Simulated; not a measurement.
# Sc2Rh6, PBE: a self-consistent calculation at fixed positions

Program: an electronic-structure code (development build), plane waves with its own PAW datasets. The cell is a slab in vacuum. It was generated, and needn't be a real material.

## Input

Lengths are in Å, energies in eV and positions fractional. Keys for the starting density, mixing and convergence are left out.

```yaml
crystal:
  lattice:
    - [5.661501, 0.0, 0.0]
    - [2.746247, -4.87346, 0.0]
    - [0.0, 0.0, 14.701812]
  atoms:
    - { symbol: Sc, position: [0.351171, 0.344258, 0.241514] }
    - { symbol: Sc, position: [0.661021, 0.65897, 0.077968] }
    - { symbol: Rh, position: [0.846835, 0.866684, 0.225193] }
    - { symbol: Rh, position: [0.671322, 0.157379, 0.064281] }
    - { symbol: Rh, position: [0.847814, 0.325899, 0.236771] }
    - { symbol: Rh, position: [0.176436, 0.204296, 0.071514] }
    - { symbol: Rh, position: [0.357447, 0.847504, 0.22154] }
    - { symbol: Rh, position: [0.186484, 0.679541, 0.09023] }
kpoints:
  mp_grid: { grid: [4, 4, 1], shift: [0.0, 0.0, 0.0] }
magnetization:
  spin_polarized: false
scf:
  occupations: { method: fermi_dirac }
  lower_state_search: "off"
hamiltonian:
  pseudopotentials: { kind: paw }
  xc: pbe
basis:
  ecutwfc: 420
```

## Result

- Free energy: -42686.6572 eV per cell, -5335.8321 eV per atom (its zero depends on the PAW datasets)
- Energy extrapolated to zero smearing: -42686.4368 eV per cell
- Valence electrons: 124
- k-points at the start of the run: 10
- Spin: not polarised

Electrons near each atom are the smooth valence density's integral over a sphere (radii in Å: Sc 1.40, Rh 1.40). The spheres may overlap, only waves up to 11 Å⁻¹ are summed, and the values aren't ionic charges.

| Atom | Electrons |
|---|---|
| Sc 1 | 9.55 |
| Sc 2 | 9.67 |
| Rh 3 | 16.16 |
| Rh 4 | 16.04 |
| Rh 5 | 16.08 |
| Rh 6 | 16.07 |
| Rh 7 | 16.21 |
| Rh 8 | 16.23 |

Long-wave Fourier components of the smooth valence density, as the integral over the cell of the density times exp(-iG·r), in electrons:

| h k l | d, Å | Re | Im |
|---|---|---|---|
| 0 0 1 | 14.702 | 61.3 | -87.8 |
| 0 0 2 | 7.351 | -22.1 | -59.8 |
| 1 0 0 | 4.932 | 2.89 | -0.71 |
| 0 0 3 | 4.901 | -11.7 | -2.69 |
| 0 1 0 | 4.873 | 7.43 | -2.94 |
| 1 1 0 | 4.859 | 6.54 | 1.24 |
| 1 0 1 | 4.676 | 1.36 | -7.37 |
| 1 0 -1 | 4.676 | -0.97 | -1.02 |
| 0 1 1 | 4.626 | 5.52 | -9.13 |
| 0 1 -1 | 4.626 | 1.65 | 1.58 |
| 1 1 1 | 4.613 | 0.53 | -1.69 |
| 1 1 -1 | 4.613 | 3.74 | 9.71 |
| 1 0 2 | 4.096 | -8.53 | -7.04 |
| 1 0 -2 | 4.096 | 2.43 | -4.54 |

This state isn't known to be the ground state.
